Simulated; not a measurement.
# YNaS2, a composed functional: a self-consistent calculation at fixed positions

Program: an electronic-structure code (development build), plane waves with its own PAW datasets. The cell is a known structure type with other elements put in, then strained and with its atoms displaced. It was generated, and needn't be a real material.

## Input

Lengths are in Å, energies in eV and positions fractional. Keys for the starting density, mixing and convergence are left out.

```yaml
crystal:
  lattice:
    - [3.901869, -0.072909, 0.041858]
    - [-2.014076, 3.36812, -0.065953]
    - [-1.90199, 1.060076, 6.778757]
  atoms:
    - { symbol: "Y", position: [0.491848, 0.469115, 0.495001] }
    - { symbol: Na, position: [0.006634, 0.019136, 0.002389] }
    - { symbol: S, position: [0.21294, 0.755467, 0.726214] }
    - { symbol: S, position: [0.777271, 0.24655, 0.271627] }
kpoints:
  mp_grid: { grid: [6, 6, 3], shift: [0.5, 0.0, 0.5] }
magnetization:
  spin_polarized: false
scf:
  occupations: { method: cold, width: 0.0532 }
  lower_state_search: "off"
hamiltonian:
  pseudopotentials: { kind: paw }
  xc:
    exchange: { pbe: { weight: 1.0, kappa: 0.548, mu: 0.1016 } }
    correlation: pbe
basis:
  ecutwfc: 420
```

## Result

- Free energy: -7002.6274 eV per cell, -1750.6569 eV per atom (its zero depends on the PAW datasets)
- Energy extrapolated to zero smearing: -7002.6274 eV per cell
- Valence electrons: 32
- k-points at the start of the run: 54
- Spin: not polarised

Electrons near each atom are the smooth valence density's integral over a sphere (radii in Å: Y 1.40, Na 1.40, S 1.32). The spheres may overlap, only waves up to 11 Å⁻¹ are summed, and the values aren't ionic charges.

| Atom | Electrons |
|---|---|
| Y 1 | 8.92 |
| Na 2 | 8.27 |
| S 3 | 5.37 |
| S 4 | 5.39 |

Long-wave Fourier components of the smooth valence density, as its integral over the cell times exp(-iG·r), in electrons:

| h k l | d, Å | Re | Im |
|---|---|---|---|
| 0 0 1 | 6.812 | -2.38 | -0.41 |
| 0 0 2 | 3.406 | 6.70 | 0.08 |
| 1 -1 -1 | 3.357 | 0.56 | 1.66 |
| 0 1 0 | 3.299 | 1.37 | -1.96 |
| 1 -1 0 | 3.274 | 6.55 | -0.51 |
| 1 0 0 | 3.271 | 2.43 | -0.54 |
| 1 0 -1 | 3.146 | 6.53 | -0.21 |
| 0 1 1 | 3.142 | 6.37 | 0.33 |
| 0 1 -1 | 2.822 | 15.9 | 0.03 |
| 1 -1 -2 | 2.803 | 15.8 | -0.17 |
| 1 0 1 | 2.784 | 15.5 | 0.19 |
| 1 -1 1 | 2.664 | 3.38 | 0.99 |
| 1 0 -2 | 2.567 | 2.25 | -0.02 |
| 0 1 2 | 2.549 | 2.99 | -2.02 |

This state isn't known to be the ground state.
